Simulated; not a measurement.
# NdPd2In, a composed functional: a self-consistent calculation at fixed positions

Program: an electronic-structure code (development build), plane waves with its own PAW datasets. The cell is a known structure type with other elements put in, at an estimated volume. It was generated, and needn't be a real material.

## Input

Lengths are in Å, energies in eV and positions fractional. Keys for the starting density, mixing and convergence are left out.

```yaml
crystal:
  lattice:
    - [0.0, 3.3786756, 3.3786756]
    - [3.3786756, 0.0, 3.3786756]
    - [3.3786756, 3.3786756, 0.0]
  atoms:
    - { symbol: Nd, position: [0.5, 0.5, 0.5] }
    - { symbol: Pd, position: [0.25, 0.25, 0.25] }
    - { symbol: Pd, position: [0.75, 0.75, 0.75] }
    - { symbol: In, position: [0.0, 0.0, 0.0] }
kpoints:
  mp_grid: { grid: [3, 3, 3], shift: [0, 0, 0] }
magnetization:
  spin_polarized: false
scf:
  occupations: { method: fermi_dirac }
hamiltonian:
  pseudopotentials: { kind: paw }
  xc:
    exchange: pbe
    correlation: pbe
    exx: { coeff: 0.346, omega: 0.332 }
basis:
  ecutwfc: 420
```

## Result

The hybrid ran on the mesh above. Its free energy and density were then corrected to a 5×5×5 mesh, by adding the change that a PBE run showed between the two meshes.

- Free energy: -26890.0865 eV per cell, -6722.5216 eV per atom (its zero depends on the PAW datasets)
- Valence electrons: 63
- Spin: not polarised

Electrons near each atom are the smooth valence density's integral over a sphere (radii in Å: Nd 1.40, Pd 1.40, In 1.40). The spheres may overlap, only waves up to 11 Å⁻¹ are summed, and the values aren't ionic charges.

| Atom | Electrons |
|---|---|
| Nd 1 | 11.59 |
| Pd 2 | 17.41 |
| Pd 3 | 17.41 |
| In 4 | 11.55 |

Long-wave Fourier components of the smooth valence density, as the integral over the cell of the density times exp(-iG·r), in electrons:

| h k l | d, Å | Re | Im |
|---|---|---|---|
| 0 0 1 | 3.901 | 0.61 | 0.00 |
| 0 1 0 | 3.901 | 0.61 | 0.00 |
| 1 0 0 | 3.901 | 0.61 | 0.00 |
| 1 1 1 | 3.901 | 0.61 | 0.00 |
| 0 1 1 | 3.379 | -9.73 | 0.00 |
| 1 0 1 | 3.379 | -9.73 | 0.00 |
| 1 1 0 | 3.379 | -9.73 | 0.00 |
| 0 1 -1 | 2.389 | 29.3 | 0.00 |
| 1 0 -1 | 2.389 | 29.3 | 0.00 |
| 1 1 2 | 2.389 | 29.3 | 0.00 |
| 1 2 1 | 2.389 | 29.4 | 0.00 |
| 1 -1 0 | 2.389 | 29.4 | 0.00 |
| 2 1 1 | 2.389 | 29.4 | 0.00 |
| 0 1 2 | 2.037 | 1.55 | 0.00 |

This state isn't known to be the ground state. Spin polarisation was switched off, and a magnetic state may lie much lower.
